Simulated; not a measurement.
# Au, r2SCAN: a self-consistent calculation at fixed positions

Program: an electronic-structure code (development build), plane waves with its own PAW datasets. The system is an isolated atom, molecule or cluster in a periodic box.

## Input

Lengths are in Å, energies in eV and positions fractional. Keys for the starting density, mixing and convergence are left out.

```yaml
crystal:
  lattice:
    - [8.282466, 0.0, 0.0]
    - [0.0, 8.282466, 0.0]
    - [0.0, 0.0, 8.282466]
  atoms:
    - { symbol: Au, position: [0.5, 0.5, 0.5], spin: 1.0 }
kpoints:
  mp_grid: { grid: [1, 1, 1], shift: [0.0, 0.0, 0.0] }
magnetization:
  spin_polarized: true
scf:
  occupations: { method: gaussian, width: 0.1258 }
hamiltonian:
  pseudopotentials: { kind: paw }
  xc: r2scan
basis:
  ecutwfc: 500
```

## Result

- Free energy: -13160.0922 eV per cell, -13160.0922 eV per atom (its zero depends on the PAW datasets)
- Energy extrapolated to zero smearing: -13160.0922 eV per cell
- Valence electrons: 19
- k-points at the start of the run: 1
- Spin: collinear
- Total spin moment of the cell: about -1.0 μB

Electrons near each atom are the smooth valence density's integral over a sphere (radii in Å: Au 1.40). The spheres may overlap, only waves up to 11 Å⁻¹ are summed, and the values aren't ionic charges. The spin moments are the program's own, from other spheres that don't overlap.

| Atom | Electrons | Spin moment, μB |
|---|---|---|
| Au 1 | 17.59 | -1.00 |

Long-wave Fourier components of the smooth valence density, as its integral over the cell times exp(-iG·r), in electrons:

| h k l | d, Å | Re | Im |
|---|---|---|---|
| 0 0 1 | 8.283 | -17.7 | 0.00 |
| 0 1 0 | 8.283 | -17.7 | 0.00 |
| 1 0 0 | 8.283 | -17.7 | 0.00 |
| 0 1 1 | 5.857 | 16.6 | 0.00 |
| 0 1 -1 | 5.857 | 16.6 | 0.00 |
| 1 0 1 | 5.857 | 16.6 | 0.00 |
| 1 0 -1 | 5.857 | 16.6 | 0.00 |
| 1 1 0 | 5.857 | 16.6 | 0.00 |
| 1 -1 0 | 5.857 | 16.6 | 0.00 |
| 1 1 1 | 4.782 | -15.6 | 0.00 |
| 1 1 -1 | 4.782 | -15.6 | 0.00 |
| 1 -1 1 | 4.782 | -15.6 | 0.00 |
| 1 -1 -1 | 4.782 | -15.6 | 0.00 |
| 0 0 2 | 4.141 | 14.6 | 0.00 |

This state isn't known to be the ground state.
